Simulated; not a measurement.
# I2O2CaP2, B3LYP5: a self-consistent calculation at fixed positions

Program: an electronic-structure code (development build), plane waves with its own PAW datasets. The cell is a known structure type with other elements put in, at an estimated volume. It was generated, and needn't be a real material.

## Input

Lengths are in Å, energies in eV and positions fractional. Keys for the starting density, mixing and convergence are left out.

```yaml
crystal:
  lattice:
    - [2.977169, 5.156606, 0.0]
    - [-2.977169, 5.156606, 0.0]
    - [0.0, 0.0, 8.816558]
  atoms:
    - { symbol: I, position: [0.6667, 0.6666, 0.7] }
    - { symbol: I, position: [0.3333, 0.3334, 0.3] }
    - { symbol: O, position: [0.6667, 0.6666, 0.45] }
    - { symbol: O, position: [0.3333, 0.3334, 0.55] }
    - { symbol: Ca, position: [0.0, 0.0, 0.0] }
    - { symbol: P, position: [0.6667, 0.6666, 0.25] }
    - { symbol: P, position: [0.3333, 0.3334, 0.75] }
kpoints:
  mp_grid: { grid: [2, 2, 1], shift: [0, 0, 0] }
magnetization:
  spin_polarized: false
scf:
  occupations: { method: fermi_dirac, width: 0.0819 }
hamiltonian:
  pseudopotentials: { kind: paw }
  xc: b3lyp5
basis:
  ecutwfc: 420
```

## Result

The hybrid ran on the mesh above. Its free energy and density were then corrected to a 4×4×2 mesh, by adding the change that a BLYP run showed between the two meshes.

- Free energy: -19512.4993 eV per cell, -2787.4999 eV per atom (its zero depends on the PAW datasets)
- Valence electrons: 66
- k-points at the start of the run: 3
- Spin: not polarised

Electrons near each atom are the smooth valence density's integral over a sphere (radii in Å: I 1.40, O 0.95, Ca 1.40, P 1.39). The spheres may overlap, only waves up to 11 Å⁻¹ are summed, and the values aren't ionic charges.

| Atom | Electrons |
|---|---|
| I 1 | 14.95 |
| I 2 | 14.95 |
| O 3 | 5.58 |
| O 4 | 5.58 |
| Ca 5 | 8.11 |
| P 6 | 4.31 |
| P 7 | 4.31 |

Long-wave Fourier components of the smooth valence density, as its integral over the cell times exp(-iG·r), in electrons:

| h k l | d, Å | Re | Im |
|---|---|---|---|
| 0 0 1 | 8.817 | -12.2 | 0.00 |
| 0 1 0 | 5.157 | -15.4 | 0.00 |
| 1 0 0 | 5.157 | -15.4 | 0.00 |
| 1 1 0 | 5.157 | -15.4 | 0.00 |
| 0 1 1 | 4.451 | 2.26 | 0.00 |
| 0 1 -1 | 4.451 | 29.5 | 0.00 |
| 1 1 1 | 4.451 | 29.5 | 0.00 |
| 1 1 -1 | 4.451 | 2.28 | 0.00 |
| 1 0 1 | 4.451 | 2.28 | 0.00 |
| 1 0 -1 | 4.451 | 29.5 | 0.00 |
| 0 0 2 | 4.408 | -11.5 | 0.00 |
| 0 1 2 | 3.351 | 19.4 | 0.00 |
| 0 1 -2 | 3.351 | 6.85 | 0.00 |
| 1 0 2 | 3.351 | 19.4 | 0.00 |

This state isn't known to be the ground state.
